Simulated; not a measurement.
# Tb3Mn3SiGa2, PBE: a self-consistent calculation at fixed positions

Program: an electronic-structure code (development build), plane waves with its own PAW datasets. The cell is strained, with displaced atoms. It was generated, and needn't be a real material.

## Input

Lengths are in Å, energies in eV and positions fractional. Keys for the starting density, mixing and convergence are left out.

```yaml
crystal:
  lattice:
    - [6.893132, -0.036578, 0.089076]
    - [-3.478243, 6.320961, -0.025787]
    - [0.054465, 0.013239, 4.377562]
  atoms:
    - { symbol: Tb, position: [0.561248, 0.001561, 0.50271] }
    - { symbol: Tb, position: [0.440397, 0.437618, 0.507752] }
    - { symbol: Tb, position: [0.002534, 0.562521, 0.502612] }
    - { symbol: Mn, position: [0.244191, 0.993288, 0.00013] }
    - { symbol: Mn, position: [0.763065, 0.758857, 0.994741] }
    - { symbol: Mn, position: [0.995213, 0.249163, 0.991671] }
    - { symbol: Si, position: [0.005801, 0.998058, 0.492126] }
    - { symbol: Ga, position: [0.324655, 0.659021, 0.001862] }
    - { symbol: Ga, position: [0.660473, 0.322558, 0.992903] }
kpoints:
  mp_grid: { grid: [3, 3, 4], shift: [0.5, 0.5, 0.0] }
magnetization:
  spin_polarized: false
scf:
  occupations: { method: fermi_dirac }
  lower_state_search: "off"
hamiltonian:
  pseudopotentials: { kind: paw }
  xc: pbe
basis:
  ecutwfc: 420
```

## Result

- Free energy: -49713.3308 eV per cell, -5523.7034 eV per atom (its zero depends on the PAW datasets)
- Energy extrapolated to zero smearing: -49711.9937 eV per cell
- Valence electrons: 132
- k-points at the start of the run: 19
- Spin: not polarised

Electrons near each atom are the smooth valence density's integral over a sphere (radii in Å: Tb 1.40, Mn 1.40, Si 1.40, Ga 1.40). The spheres may overlap, only waves up to 11 Å⁻¹ are summed, and the values aren't ionic charges.

| Atom | Electrons |
|---|---|
| Tb 1 | 16.86 |
| Tb 2 | 16.85 |
| Tb 3 | 16.87 |
| Mn 4 | 14.18 |
| Mn 5 | 14.11 |
| Mn 6 | 14.15 |
| Si 7 | 3.09 |
| Ga 8 | 12.14 |
| Ga 9 | 12.15 |

Long-wave Fourier components of the smooth valence density, as its integral over the cell times exp(-iG·r), in electrons:

| h k l | d, Å | Re | Im |
|---|---|---|---|
| 0 1 0 | 6.302 | -8.15 | -0.23 |
| 1 -1 0 | 6.073 | -10.1 | -0.69 |
| 1 0 0 | 6.020 | -7.50 | -0.39 |
| 0 0 1 | 4.376 | 12.9 | 2.51 |
| 0 1 1 | 3.605 | 12.7 | -0.78 |
| 1 -2 0 | 3.604 | -5.13 | -5.61 |
| 0 1 -1 | 3.584 | 10.9 | 0.79 |
| 1 -1 1 | 3.584 | 10.4 | 0.46 |
| 1 0 1 | 3.583 | 11.8 | -0.25 |
| 1 1 0 | 3.571 | -3.38 | 0.09 |
| 1 -1 -1 | 3.518 | 10.5 | -0.22 |
| 1 0 -1 | 3.498 | 13.2 | 0.19 |
| 2 -1 0 | 3.446 | -4.40 | 4.81 |
| 0 2 0 | 3.151 | 10.1 | 0.67 |

This state isn't known to be the ground state.
